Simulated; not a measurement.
# Sb2I2Zr, B3LYP: a self-consistent calculation at fixed positions

Program: an electronic-structure code (development build), plane waves with its own PAW datasets. The cell is a known structure type with other elements put in, at an estimated volume. It was generated, and needn't be a real material.

## Input

Lengths are in Å, energies in eV and positions fractional. Keys for the starting density, mixing and convergence are left out.

```yaml
crystal:
  lattice:
    - [0.0, 4.888955, 0.0]
    - [4.888955, 0.0, 0.0]
    - [2.444477, 2.444477, -5.626715]
  atoms:
    - { symbol: Sb, position: [0.375, 0.375, 0.25] }
    - { symbol: Sb, position: [0.625, 0.625, 0.75] }
    - { symbol: I, position: [0.75, 0.25, 0.5] }
    - { symbol: I, position: [0.25, 0.75, 0.5] }
    - { symbol: Zr, position: [0.0, 0.0, 0.0] }
kpoints:
  mp_grid: { grid: [2, 2, 2], shift: [0, 0, 0] }
magnetization:
  spin_polarized: false
scf:
  occupations: { method: fermi_dirac, width: 0.0873 }
hamiltonian:
  pseudopotentials: { kind: paw }
  xc: b3lyp
basis:
  ecutwfc: 420
```

## Result

The hybrid ran on the mesh above. Its free energy and density were then corrected to a 4×4×3 mesh, by adding the change that a BLYP run showed between the two meshes.

- Free energy: -32241.8642 eV per cell, -6448.3728 eV per atom (its zero depends on the PAW datasets)
- Valence electrons: 76
- k-points at the start of the run: 4
- Spin: not polarised

Electrons near each atom are the smooth valence density's integral over a sphere (radii in Å: Sb 1.40, I 1.40, Zr 1.40). The spheres may overlap, only waves up to 11 Å⁻¹ are summed, and the values aren't ionic charges.

| Atom | Electrons |
|---|---|
| Sb 1 | 13.23 |
| Sb 2 | 13.23 |
| I 3 | 15.32 |
| I 4 | 15.32 |
| Zr 5 | 9.68 |

Long-wave Fourier components of the smooth valence density, as its integral over the cell times exp(-iG·r), in electrons:

| h k l | d, Å | Re | Im |
|---|---|---|---|
| 0 0 1 | 5.627 | -19.2 | 0.00 |
| 0 1 0 | 4.484 | -8.00 | 0.00 |
| 1 0 0 | 4.484 | -8.00 | 0.00 |
| 0 1 1 | 4.484 | -7.99 | 0.00 |
| 1 0 1 | 4.484 | -7.99 | 0.00 |
| 1 1 1 | 3.457 | 3.86 | 0.00 |
| 1 -1 0 | 3.457 | 3.85 | 0.00 |
| 0 1 2 | 2.976 | 18.2 | 0.00 |
| 0 1 -1 | 2.976 | 18.2 | 0.00 |
| 1 0 2 | 2.976 | 18.2 | 0.00 |
| 1 0 -1 | 2.976 | 18.2 | 0.00 |
| 1 1 0 | 2.946 | 25.6 | 0.00 |
| 1 1 2 | 2.946 | 25.6 | 0.00 |
| 1 -1 1 | 2.946 | 25.6 | 0.00 |

This state isn't known to be the ground state.
